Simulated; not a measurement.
# LaBi, a composed functional: a self-consistent calculation at fixed positions

Program: an electronic-structure code (development build), plane waves with its own PAW datasets. The cell matches entry 9008657 of the Crystallography Open Database, at 1.006 times its volume per atom.

## Input

Lengths are in Å, energies in eV and positions fractional. Keys for the starting density, mixing and convergence are left out.

```yaml
crystal:
  lattice:
    - [0.0, 3.289383, 3.289383]
    - [3.289383, 0.0, 3.289383]
    - [3.289383, 3.289383, 0.0]
  atoms:
    - { symbol: La, position: [0.0, 0.0, 0.0] }
    - { symbol: Bi, position: [0.5, 0.5, 0.5] }
kpoints:
  mp_grid: { grid: [5, 5, 5], shift: [0.0, 0.0, 0.0] }
magnetization:
  spin_polarized: false
scf:
  occupations: { method: fermi_dirac }
  lower_state_search: "off"
hamiltonian:
  pseudopotentials: { kind: paw }
  xc:
    exchange: { pbe: { weight: 1.0, kappa: 0.629, mu: 0.1557 } }
    correlation: lda
basis:
  ecutwfc: 420
```

## Result

- Free energy: -18626.8858 eV per cell, -9313.4429 eV per atom (its zero depends on the PAW datasets)
- Energy extrapolated to zero smearing: -18626.8779 eV per cell
- Valence electrons: 26
- k-points at the start of the run: 10
- Spin: not polarised

Electrons near each atom are the smooth valence density's integral over a sphere (radii in Å: La 1.40, Bi 1.40). The spheres may overlap, only waves up to 11 Å⁻¹ are summed, and the values aren't ionic charges.

| Atom | Electrons |
|---|---|
| La 1 | 8.20 |
| Bi 2 | 13.11 |

Long-wave Fourier components of the smooth valence density, as its integral over the cell times exp(-iG·r), in electrons:

| h k l | d, Å | Re | Im |
|---|---|---|---|
| 0 0 1 | 3.798 | -4.37 | 0.00 |
| 0 1 0 | 3.798 | -4.37 | 0.00 |
| 1 0 0 | 3.798 | -4.37 | 0.00 |
| 1 1 1 | 3.798 | -4.37 | 0.00 |
| 0 1 1 | 3.289 | 13.4 | 0.00 |
| 1 0 1 | 3.289 | 13.4 | 0.00 |
| 1 1 0 | 3.289 | 13.4 | 0.00 |
| 0 1 -1 | 2.326 | 7.94 | 0.00 |
| 1 0 -1 | 2.326 | 7.94 | 0.00 |
| 1 2 1 | 2.326 | 7.94 | 0.00 |
| 1 -1 0 | 2.326 | 7.94 | 0.00 |
| 2 1 1 | 2.326 | 7.94 | 0.00 |
| 1 1 2 | 2.326 | 7.94 | 0.00 |
| 0 2 1 | 1.984 | -2.76 | 0.00 |

This state isn't known to be the ground state.
